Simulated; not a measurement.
# Er2Co4F2, PBE +U: a self-consistent calculation at fixed positions

Program: an electronic-structure code (development build), plane waves with its own PAW datasets. The cell is a known structure type with other elements put in, at an estimated volume. It was generated, and needn't be a real material.

## Input

Lengths are in Å, energies in eV and positions fractional. Keys for the starting density, mixing and convergence are left out.

```yaml
crystal:
  lattice:
    - [0.0, 4.41429724, 0.0]
    - [4.41429724, 0.0, 0.0]
    - [2.20714862, 2.20714862, -5.29483582]
  atoms:
    - { symbol: Er, position: [0.5, 0.5, 0.0], spin: 3.0 }
    - { symbol: Er, position: [0.25, 0.75, 0.5], spin: 3.0 }
    - { symbol: Co, position: [0.1595, 0.1595, 0.681], spin: 3.0 }
    - { symbol: Co, position: [0.9095, 0.4095, 0.181], spin: 3.0 }
    - { symbol: Co, position: [0.5905, 0.0905, 0.819], spin: 3.0 }
    - { symbol: Co, position: [0.8405, 0.8405, 0.319], spin: 3.0 }
    - { symbol: F, position: [0.0, 0.0, 0.0], spin: 0.0 }
    - { symbol: F, position: [0.75, 0.25, 0.5], spin: 0.0 }
kpoints:
  mp_grid: { grid: [5, 5, 4], shift: [0.5, 0.5, 0.5] }
magnetization:
  spin_polarized: true
scf:
  occupations: { method: fermi_dirac, width: 0.1113 }
hamiltonian:
  pseudopotentials: { kind: paw }
  xc: pbe
  hubbard:
    projectors: all-electron-ortho-atomic
    sites:
      - { species: Co, l: d, u_eff: 6.04 }
      - { species: Er, l: f, u_eff: 2.4 }
      - { species: F, l: p, u_eff: 0.0 }
    v: [{ species: [Co, F], l: [d, p], v: 1.35, r_cut: 2.027 }]
basis:
  ecutwfc: 420
```

## Result

- Free energy: -46270.4737 eV per cell, -5783.8092 eV per atom (its zero depends on the PAW datasets)
- Energy extrapolated to zero smearing: -46270.3384 eV per cell
- Valence electrons: 126
- k-points at the start of the run: 50 (the crystal's symmetry wasn't imposed)
- Spin: collinear
- Total spin moment of the cell: about 11.9 μB

Electrons near each atom are the smooth valence density's integral over a sphere (radii in Å: Er 1.40, Co 1.39, F 0.96). The spheres may overlap, only waves up to 11 Å⁻¹ are summed, and the values aren't ionic charges. The spin moments are the program's own, from other spheres that don't overlap.

| Atom | Electrons | Spin moment, μB |
|---|---|---|
| Er 1 | 20.40 | 2.58 |
| Er 2 | 20.40 | 2.58 |
| Co 3 | 17.66 | 1.44 |
| Co 4 | 17.66 | 1.44 |
| Co 5 | 17.66 | 1.44 |
| Co 6 | 17.66 | 1.44 |
| F 7 | 6.95 | 0.09 |
| F 8 | 6.95 | 0.09 |

Long-wave Fourier components of the smooth valence density, as its integral over the cell times exp(-iG·r), in electrons:

| h k l | d, Å | Re | Im |
|---|---|---|---|
| 0 1 0 | 4.074 | 4.27 | -4.30 |
| 0 1 1 | 4.074 | 4.30 | 4.27 |
| 1 0 0 | 4.074 | 4.30 | 4.27 |
| 1 0 1 | 4.074 | 4.27 | -4.30 |
| 0 1 2 | 2.757 | -32.6 | 32.5 |
| 0 1 -1 | 2.757 | -32.5 | -32.6 |
| 1 0 2 | 2.757 | -32.5 | -32.6 |
| 1 0 -1 | 2.757 | -32.6 | 32.5 |
| 1 1 0 | 2.689 | 16.7 | -0.12 |
| 1 1 2 | 2.689 | 16.7 | -0.12 |
| 1 -1 1 | 2.689 | 16.7 | 0.00 |
| 1 -1 -1 | 2.689 | 16.7 | 0.00 |
| 0 0 2 | 2.647 | 5.81 | 0.00 |
| 0 2 1 | 2.207 | 72.9 | -0.02 |

A later search on this cell and these settings reached a lower state, so the state above isn't the ground state. An open f shell has many self-consistent states, and a run often ends in a higher one.
